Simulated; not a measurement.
# Ge2CaPb2, r2SCAN: a self-consistent calculation at fixed positions

Program: an electronic-structure code (development build), plane waves with its own PAW datasets. The cell is a known structure type with other elements put in, at an estimated volume. It was generated, and needn't be a real material.

## Input

Lengths are in Å, energies in eV and positions fractional. Keys for the starting density, mixing and convergence are left out.

```yaml
crystal:
  lattice:
    - [0.0, 4.618953, 0.0]
    - [4.618953, 0.0, 0.0]
    - [2.309476, 2.309476, -5.951976]
  atoms:
    - { symbol: Ge, position: [0.386, 0.386, 0.228] }
    - { symbol: Ge, position: [0.614, 0.614, 0.772] }
    - { symbol: Ca, position: [0.0, 0.0, 0.0] }
    - { symbol: Pb, position: [0.75, 0.25, 0.5] }
    - { symbol: Pb, position: [0.25, 0.75, 0.5] }
kpoints:
  mp_grid: { grid: [4, 4, 3], shift: [0.0, 0.0, 0.0] }
magnetization:
  spin_polarized: false
scf:
  occupations: { method: fermi_dirac }
  lower_state_search: "off"
hamiltonian:
  pseudopotentials: { kind: paw }
  xc: r2scan
basis:
  ecutwfc: 500
```

## Result

- Free energy: -34268.7852 eV per cell, -6853.7570 eV per atom (its zero depends on the PAW datasets)
- Energy extrapolated to zero smearing: -34268.7580 eV per cell
- Valence electrons: 66
- k-points at the start of the run: 17
- Spin: not polarised

Electrons near each atom are the smooth valence density's integral over a sphere (radii in Å: Ge 1.40, Ca 1.40, Pb 1.40). The spheres may overlap, only waves up to 11 Å⁻¹ are summed, and the values aren't ionic charges.

| Atom | Electrons |
|---|---|
| Ge 1 | 12.95 |
| Ge 2 | 12.95 |
| Ca 3 | 8.24 |
| Pb 4 | 12.18 |
| Pb 5 | 12.18 |

Long-wave Fourier components of the smooth valence density, as its integral over the cell times exp(-iG·r), in electrons:

| h k l | d, Å | Re | Im |
|---|---|---|---|
| 0 0 1 | 5.952 | -11.7 | 0.00 |
| 0 1 0 | 4.306 | -10.3 | 0.00 |
| 0 1 1 | 4.306 | -10.3 | 0.00 |
| 1 0 0 | 4.306 | -10.3 | 0.00 |
| 1 0 1 | 4.306 | -10.3 | 0.00 |
| 1 -1 0 | 3.266 | 9.80 | 0.00 |
| 1 1 1 | 3.266 | 9.81 | 0.00 |
| 0 1 2 | 3.010 | 16.2 | 0.00 |
| 1 0 2 | 3.010 | 16.2 | 0.00 |
| 0 1 -1 | 3.010 | 16.2 | 0.00 |
| 1 0 -1 | 3.010 | 16.2 | 0.00 |
| 0 0 2 | 2.976 | 1.78 | 0.00 |
| 1 -1 1 | 2.863 | 22.2 | 0.00 |
| 1 -1 -1 | 2.863 | 22.2 | 0.00 |

This state isn't known to be the ground state.
